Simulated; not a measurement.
# Hg2Nd, r2SCAN: a self-consistent calculation at fixed positions

Program: an electronic-structure code (development build), plane waves with its own PAW datasets. The cell is strained, with displaced atoms. It was generated, and needn't be a real material.

## Input

Lengths are in Å, energies in eV and positions fractional. Keys for the starting density, mixing and convergence are left out.

```yaml
crystal:
  lattice:
    - [5.088651, -0.018633, 0.024444]
    - [-2.560462, 4.271918, -0.029894]
    - [0.017546, -0.014647, 3.644305]
  atoms:
    - { symbol: Hg, position: [0.27668, 0.593488, 0.458239] }
    - { symbol: Hg, position: [0.672939, 0.35516, 0.570492] }
    - { symbol: Nd, position: [0.934295, 0.945624, 0.001581] }
kpoints:
  mp_grid: { grid: [4, 4, 5], shift: [0.0, 0.5, 0.0] }
magnetization:
  spin_polarized: false
scf:
  occupations: { method: fermi_dirac, width: 0.1171 }
  lower_state_search: standard
hamiltonian:
  pseudopotentials: { kind: paw }
  xc: r2scan
basis:
  ecutwfc: 500
```

## Result

- Free energy: -34999.2944 eV per cell, -11666.4315 eV per atom (its zero depends on the PAW datasets)
- Energy extrapolated to zero smearing: -34999.0559 eV per cell
- Valence electrons: 54
- k-points at the start of the run: 40
- Spin: not polarised

Electrons near each atom are the smooth valence density's integral over a sphere (radii in Å: Hg 1.40, Nd 1.40). The spheres may overlap, only waves up to 11 Å⁻¹ are summed, and the values aren't ionic charges.

| Atom | Electrons |
|---|---|
| Hg 1 | 18.69 |
| Hg 2 | 18.72 |
| Nd 3 | 11.48 |

Long-wave Fourier components of the smooth valence density, as its integral over the cell times exp(-iG·r), in electrons:

| h k l | d, Å | Re | Im |
|---|---|---|---|
| 1 -1 0 | 4.383 | -3.69 | 0.71 |
| 1 0 0 | 4.355 | -1.49 | 2.17 |
| 0 1 0 | 4.262 | -14.0 | -0.59 |
| 0 0 1 | 3.644 | -18.9 | 2.36 |
| 1 -1 1 | 2.820 | 22.5 | -1.19 |
| 1 0 1 | 2.800 | 4.83 | 2.30 |
| 1 0 -1 | 2.789 | 19.7 | 6.05 |
| 1 -1 -1 | 2.785 | 7.50 | 0.61 |
| 0 1 -1 | 2.781 | 15.8 | 4.65 |
| 0 1 1 | 2.759 | 26.9 | 3.40 |
| 2 -1 0 | 2.544 | 25.5 | 5.70 |
| 1 -2 0 | 2.489 | 23.6 | -4.46 |
| 1 1 0 | 2.473 | 20.8 | 9.07 |
| 2 -2 0 | 2.192 | -7.79 | 0.63 |

This state isn't known to be the ground state.
